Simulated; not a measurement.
# CsCl, r2SCAN: a self-consistent calculation at fixed positions

Program: an electronic-structure code (development build), plane waves with its own PAW datasets. The cell matches entry 9008620 of the Crystallography Open Database, at 1.041 times its volume per atom.

## Input

Lengths are in Å, energies in eV and positions fractional. Keys for the starting density, mixing and convergence are left out.

```yaml
crystal:
  lattice:
    - [0.0, 3.556824, 3.556824]
    - [3.556824, 0.0, 3.556824]
    - [3.556824, 3.556824, 0.0]
  atoms:
    - { symbol: Cs, position: [0.0, 0.0, 0.0] }
    - { symbol: Cl, position: [0.5, 0.5, 0.5] }
kpoints:
  mp_grid: { grid: [5, 5, 5], shift: [0.0, 0.0, 0.0] }
magnetization:
  spin_polarized: false
scf:
  occupations: { method: fermi_dirac }
  lower_state_search: "off"
hamiltonian:
  pseudopotentials: { kind: paw }
  xc: r2scan
basis:
  ecutwfc: 500
```

## Result

- Free energy: -6773.9230 eV per cell, -3386.9615 eV per atom (its zero depends on the PAW datasets)
- Energy extrapolated to zero smearing: -6773.9230 eV per cell
- Valence electrons: 16
- k-points at the start of the run: 10
- Spin: not polarised

Electrons near each atom are the smooth valence density's integral over a sphere (radii in Å: Cs 1.40, Cl 1.28). The spheres may overlap, only waves up to 11 Å⁻¹ are summed, and the values aren't ionic charges.

| Atom | Electrons |
|---|---|
| Cs 1 | 6.68 |
| Cl 2 | 6.21 |

Long-wave Fourier components of the smooth valence density, as its integral over the cell times exp(-iG·r), in electrons:

| h k l | d, Å | Re | Im |
|---|---|---|---|
| 0 0 1 | 4.107 | -0.22 | 0.00 |
| 0 1 0 | 4.107 | -0.22 | 0.00 |
| 1 0 0 | 4.107 | -0.22 | 0.00 |
| 1 1 1 | 4.107 | -0.22 | 0.00 |
| 0 1 1 | 3.557 | 8.46 | 0.00 |
| 1 0 1 | 3.557 | 8.46 | 0.00 |
| 1 1 0 | 3.557 | 8.46 | 0.00 |
| 0 1 -1 | 2.515 | 4.45 | 0.00 |
| 1 0 -1 | 2.515 | 4.45 | 0.00 |
| 1 1 2 | 2.515 | 4.45 | 0.00 |
| 1 2 1 | 2.515 | 4.45 | 0.00 |
| 1 -1 0 | 2.515 | 4.45 | 0.00 |
| 2 1 1 | 2.515 | 4.45 | 0.00 |
| 0 1 2 | 2.145 | -0.70 | 0.00 |

This state isn't known to be the ground state.
